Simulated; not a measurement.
# Li2Se, a composed functional: a self-consistent calculation at fixed positions

Program: an electronic-structure code (development build), plane waves with its own PAW datasets. The cell matches entry 1011373 of the Crystallography Open Database, at 1.034 times its volume per atom.

## Input

Lengths are in Å, energies in eV and positions fractional. Keys for the starting density, mixing and convergence are left out.

```yaml
crystal:
  lattice:
    - [0.0, 3.036075, 3.036075]
    - [3.036075, 0.0, 3.036075]
    - [3.036075, 3.036075, 0.0]
  atoms:
    - { symbol: Li, position: [0.25, 0.25, 0.25] }
    - { symbol: Li, position: [0.75, 0.75, 0.75] }
    - { symbol: Se, position: [0.0, 0.0, 0.0] }
kpoints:
  mp_grid: { grid: [5, 5, 5], shift: [0.0, 0.0, 0.0] }
magnetization:
  spin_polarized: false
scf:
  occupations: { method: fermi_dirac }
  lower_state_search: "off"
hamiltonian:
  pseudopotentials: { kind: paw }
  xc:
    exchange: { pbe: { weight: 1.0, kappa: 0.924, mu: 0.2119 } }
    correlation: { pbe: { weight: 1.0, beta: 0.061 } }
basis:
  ecutwfc: 420
```

## Result

- Free energy: -5881.6259 eV per cell, -1960.5420 eV per atom (its zero depends on the PAW datasets)
- Energy extrapolated to zero smearing: -5881.6259 eV per cell
- Valence electrons: 22
- k-points at the start of the run: 10
- Spin: not polarised

Electrons near each atom are the smooth valence density's integral over a sphere (radii in Å: Li 1.40, Se 1.40). The spheres may overlap, only waves up to 11 Å⁻¹ are summed, and the values aren't ionic charges.

| Atom | Electrons |
|---|---|
| Li 1 | 2.73 |
| Li 2 | 2.73 |
| Se 3 | 15.12 |

Long-wave Fourier components of the smooth valence density, as its integral over the cell times exp(-iG·r), in electrons:

| h k l | d, Å | Re | Im |
|---|---|---|---|
| 0 0 1 | 3.506 | 12.0 | 0.00 |
| 0 1 0 | 3.506 | 12.0 | 0.00 |
| 1 0 0 | 3.506 | 12.0 | 0.00 |
| 1 1 1 | 3.506 | 12.0 | 0.00 |
| 0 1 1 | 3.036 | 7.33 | 0.00 |
| 1 0 1 | 3.036 | 7.33 | 0.00 |
| 1 1 0 | 3.036 | 7.33 | 0.00 |
| 0 1 -1 | 2.147 | 11.4 | 0.00 |
| 1 0 -1 | 2.147 | 11.4 | 0.00 |
| 1 1 2 | 2.147 | 11.4 | 0.00 |
| 1 2 1 | 2.147 | 11.4 | 0.00 |
| 1 -1 0 | 2.147 | 11.4 | 0.00 |
| 2 1 1 | 2.147 | 11.4 | 0.00 |
| 0 1 2 | 1.831 | 7.01 | 0.00 |

This state isn't known to be the ground state.
